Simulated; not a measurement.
# RbSe, PBE: a self-consistent calculation at fixed positions

Program: an electronic-structure code (development build), plane waves with its own PAW datasets. The cell is a known structure type with other elements put in, then strained and with its atoms displaced. It was generated, and needn't be a real material.

## Input

Lengths are in Å, energies in eV and positions fractional. Keys for the starting density, mixing and convergence are left out.

```yaml
crystal:
  lattice:
    - [-0.112173, 3.291149, 3.260698]
    - [3.176297, -0.057254, 3.20578]
    - [3.149011, 3.208945, -0.029969]
  atoms:
    - { symbol: Rb, position: [2.7e-05, 0.971106, 0.037843] }
    - { symbol: Se, position: [0.397371, 0.494247, 0.575071] }
kpoints:
  mp_grid: { grid: [5, 5, 5], shift: [0.5, 0.5, 0.5] }
magnetization:
  spin_polarized: false
scf:
  occupations: { method: cold, width: 0.0177 }
  lower_state_search: "off"
hamiltonian:
  pseudopotentials: { kind: paw }
  xc: pbe
basis:
  ecutwfc: 420
```

## Result

- Free energy: -8736.7747 eV per cell, -4368.3873 eV per atom (its zero depends on the PAW datasets)
- Energy extrapolated to zero smearing: -8736.7746 eV per cell
- Valence electrons: 25
- k-points at the start of the run: 63
- Spin: not polarised

Electrons near each atom are the smooth valence density's integral over a sphere (radii in Å: Rb 1.40, Se 1.40). The spheres may overlap, only waves up to 11 Å⁻¹ are summed, and the values aren't ionic charges.

| Atom | Electrons |
|---|---|
| Rb 1 | 7.53 |
| Se 2 | 14.83 |

Long-wave Fourier components of the smooth valence density, as the integral over the cell of the density times exp(-iG·r), in electrons:

| h k l | d, Å | Re | Im |
|---|---|---|---|
| 1 0 0 | 3.847 | -4.56 | -7.50 |
| 0 1 0 | 3.761 | -7.14 | 0.51 |
| 0 0 1 | 3.720 | -5.85 | 4.35 |
| 1 1 1 | 3.673 | -6.78 | -2.83 |
| 1 0 1 | 3.276 | 15.8 | 0.90 |
| 1 1 0 | 3.247 | 13.4 | 8.06 |
| 0 1 1 | 3.216 | 14.8 | -5.07 |
| 1 -1 0 | 2.346 | 10.1 | 4.64 |
| 1 0 -1 | 2.315 | 6.50 | 8.62 |
| 2 1 1 | 2.314 | 8.51 | 6.56 |
| 0 1 -1 | 2.299 | 10.1 | 5.38 |
| 1 2 1 | 2.256 | 11.0 | 2.43 |
| 1 1 2 | 2.247 | 10.8 | -2.98 |
| 2 0 1 | 2.003 | -3.46 | -6.09 |

This state isn't known to be the ground state.
